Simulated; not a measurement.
# CuS, a composed functional: a self-consistent calculation at fixed positions

Program: an electronic-structure code (development build), plane waves with its own PAW datasets. The cell is a known structure type with other elements put in, then strained and with its atoms displaced. It was generated, and needn't be a real material.

## Input

Lengths are in Å, energies in eV and positions fractional. Keys for the starting density, mixing and convergence are left out.

```yaml
crystal:
  lattice:
    - [-0.019042, 2.422476, 2.455212]
    - [2.432117, -0.023901, 2.460071]
    - [2.42919, 2.424408, -0.020974]
  atoms:
    - { symbol: Cu, position: [0.992434, 0.029738, 0.974708] }
    - { symbol: S, position: [0.56573, 0.462458, 0.442014] }
kpoints:
  mp_grid: { grid: [6, 6, 6], shift: [0.5, 0.0, 0.5] }
magnetization:
  spin_polarized: false
scf:
  occupations: { method: fermi_dirac, width: 0.0219 }
  lower_state_search: "off"
hamiltonian:
  pseudopotentials: { kind: paw }
  xc:
    exchange: { pbe: { weight: 1.0, kappa: 0.51, mu: 0.1314 } }
    correlation: pbesol
basis:
  ecutwfc: 420
```

## Result

- Free energy: -7475.4930 eV per cell, -3737.7465 eV per atom (its zero depends on the PAW datasets)
- Energy extrapolated to zero smearing: -7475.4921 eV per cell
- Valence electrons: 25
- k-points at the start of the run: 108
- Spin: not polarised

Electrons near each atom are the smooth valence density's integral over a sphere (radii in Å: Cu 1.40, S 1.32). The spheres may overlap, only waves up to 11 Å⁻¹ are summed, and the values aren't ionic charges.

| Atom | Electrons |
|---|---|
| Cu 1 | 18.64 |
| S 2 | 5.40 |

Long-wave Fourier components of the smooth valence density, as the integral over the cell of the density times exp(-iG·r), in electrons:

| h k l | d, Å | Re | Im |
|---|---|---|---|
| 0 1 0 | 2.839 | 11.6 | -3.20 |
| 0 0 1 | 2.834 | 11.8 | 1.39 |
| 1 0 0 | 2.831 | 12.0 | 1.64 |
| 1 1 1 | 2.802 | 11.8 | -0.16 |
| 1 1 0 | 2.468 | 14.6 | -2.11 |
| 0 1 1 | 2.440 | 14.4 | 0.51 |
| 1 0 1 | 2.435 | 14.4 | 2.61 |
| 0 1 -1 | 1.743 | 9.82 | -3.47 |
| 1 0 -1 | 1.741 | 10.2 | -1.33 |
| 1 -1 0 | 1.732 | 9.99 | 2.16 |
| 1 2 1 | 1.729 | 10.1 | -1.55 |
| 2 1 1 | 1.724 | 10.3 | 0.61 |
| 1 1 2 | 1.716 | 10.0 | 1.91 |
| 1 1 -1 | 1.491 | 8.19 | -2.51 |

This state isn't known to be the ground state.
